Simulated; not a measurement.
# Tm, PBE: a self-consistent calculation at fixed positions

Program: an electronic-structure code (development build), plane waves with its own PAW datasets. The cell is a known structure type with other elements put in, at an estimated volume. It was generated, and needn't be a real material.

## Input

Lengths are in Å, energies in eV and positions fractional. Keys for the starting density, mixing and convergence are left out.

```yaml
crystal:
  lattice:
    - [0.0, 2.397052, 2.397052]
    - [2.397052, 0.0, 2.397052]
    - [2.397052, 2.397052, 0.0]
  atoms:
    - { symbol: Tm, position: [0.0, 0.0, 0.0] }
kpoints:
  mp_grid: { grid: [6, 6, 6], shift: [0.0, 0.0, 0.0] }
magnetization:
  spin_polarized: false
scf:
  occupations: { method: gaussian, width: 0.1325 }
  lower_state_search: "off"
hamiltonian:
  pseudopotentials: { kind: paw }
  xc: pbe
basis:
  ecutwfc: 420
```

## Result

- Free energy: -12911.1844 eV per cell, -12911.1844 eV per atom (its zero depends on the PAW datasets)
- Energy extrapolated to zero smearing: -12911.1267 eV per cell
- Valence electrons: 23
- k-points at the start of the run: 16
- Spin: not polarised

Electrons near each atom are the smooth valence density's integral over a sphere (radii in Å: Tm 1.40). The spheres may overlap, only waves up to 11 Å⁻¹ are summed, and the values aren't ionic charges.

| Atom | Electrons |
|---|---|
| Tm 1 | 20.96 |

Long-wave Fourier components of the smooth valence density, as its integral over the cell times exp(-iG·r), in electrons:

| h k l | d, Å | Re | Im |
|---|---|---|---|
| 0 0 1 | 2.768 | 15.0 | 0.00 |
| 0 1 0 | 2.768 | 15.0 | 0.00 |
| 1 0 0 | 2.768 | 15.0 | 0.00 |
| 1 1 1 | 2.768 | 15.0 | 0.00 |
| 0 1 1 | 2.397 | 13.7 | 0.00 |
| 1 0 1 | 2.397 | 13.7 | 0.00 |
| 1 1 0 | 2.397 | 13.7 | 0.00 |
| 0 1 -1 | 1.695 | 9.71 | 0.00 |
| 1 0 -1 | 1.695 | 9.71 | 0.00 |
| 1 1 2 | 1.695 | 9.71 | 0.00 |
| 1 2 1 | 1.695 | 9.71 | 0.00 |
| 1 -1 0 | 1.695 | 9.71 | 0.00 |
| 2 1 1 | 1.695 | 9.71 | 0.00 |
| 0 1 2 | 1.446 | 7.71 | 0.00 |

This state isn't known to be the ground state.
